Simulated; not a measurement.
# Ir3La3Sn3, LDA with spin-orbit coupling: a self-consistent calculation at fixed positions

Program: an electronic-structure code (development build), plane waves with its own PAW datasets. The cell is a known structure type with other elements put in, at an estimated volume. It was generated, and needn't be a real material.

## Input

Lengths are in Å, energies in eV and positions fractional. Keys for the starting density, mixing and convergence are left out.

```yaml
crystal:
  lattice:
    - [7.974553, 0.0, 0.0]
    - [-3.987276, 6.90617, 0.0]
    - [0.0, 0.0, 3.988366]
  atoms:
    - { symbol: Ir, position: [0.0, 0.0, 0.5] }
    - { symbol: La, position: [0.602, 0.0, 0.5] }
    - { symbol: La, position: [0.398, 0.398, 0.5] }
    - { symbol: La, position: [0.0, 0.602, 0.5] }
    - { symbol: Sn, position: [0.265, 0.0, 0.0] }
    - { symbol: Sn, position: [0.735, 0.735, 0.0] }
    - { symbol: Sn, position: [0.0, 0.265, 0.0] }
    - { symbol: Ir, position: [0.3333, 0.6667, 0.0] }
    - { symbol: Ir, position: [0.6667, 0.3333, 0.0] }
kpoints:
  mp_grid: { grid: [3, 3, 5], shift: [0.0, 0.0, 0.5] }
magnetization:
  noncollinear: true
  spin_orbit: true
scf:
  occupations: { method: gaussian, width: 0.1073 }
hamiltonian:
  pseudopotentials: { kind: paw_fr }
  xc: lda
basis:
  ecutwfc: 420
```

## Result

- Free energy: -70976.7205 eV per cell, -7886.3023 eV per atom (its zero depends on the PAW datasets)
- Energy extrapolated to zero smearing: -70976.7041 eV per cell
- Valence electrons: 126
- k-points at the start of the run: 12
- Spin: spinor wavefunctions, with every site's spin moment under 0.01 μB

Electrons near each atom are the smooth valence density's integral over a sphere (radii in Å: Ir 1.40, La 1.40, Sn 1.40). The spheres may overlap, only waves up to 11 Å⁻¹ are summed, and the values aren't ionic charges.

| Atom | Electrons |
|---|---|
| Ir 1 | 15.85 |
| La 2 | 8.25 |
| La 3 | 8.25 |
| La 4 | 8.25 |
| Sn 5 | 12.31 |
| Sn 6 | 12.31 |
| Sn 7 | 12.31 |
| Ir 8 | 15.86 |
| Ir 9 | 15.86 |

Long-wave Fourier components of the smooth valence density, as its integral over the cell times exp(-iG·r), in electrons:

| h k l | d, Å | Re | Im |
|---|---|---|---|
| 0 1 0 | 6.906 | 4.71 | 0.00 |
| 1 0 0 | 6.906 | 4.71 | 0.00 |
| 1 -1 0 | 6.906 | 4.70 | 0.00 |
| 0 0 1 | 3.988 | 24.7 | 0.00 |
| 1 1 0 | 3.987 | 17.9 | -8.97 |
| 1 -2 0 | 3.987 | 17.9 | -8.97 |
| 2 -1 0 | 3.987 | 17.9 | 8.97 |
| 0 1 1 | 3.454 | -12.3 | 0.00 |
| 0 1 -1 | 3.454 | -12.3 | 0.00 |
| 1 0 1 | 3.454 | -12.3 | 0.00 |
| 1 0 -1 | 3.454 | -12.3 | 0.00 |
| 1 -1 1 | 3.454 | -12.3 | 0.00 |
| 1 -1 -1 | 3.454 | -12.3 | 0.00 |
| 0 2 0 | 3.453 | -1.00 | 0.00 |

This state isn't known to be the ground state.
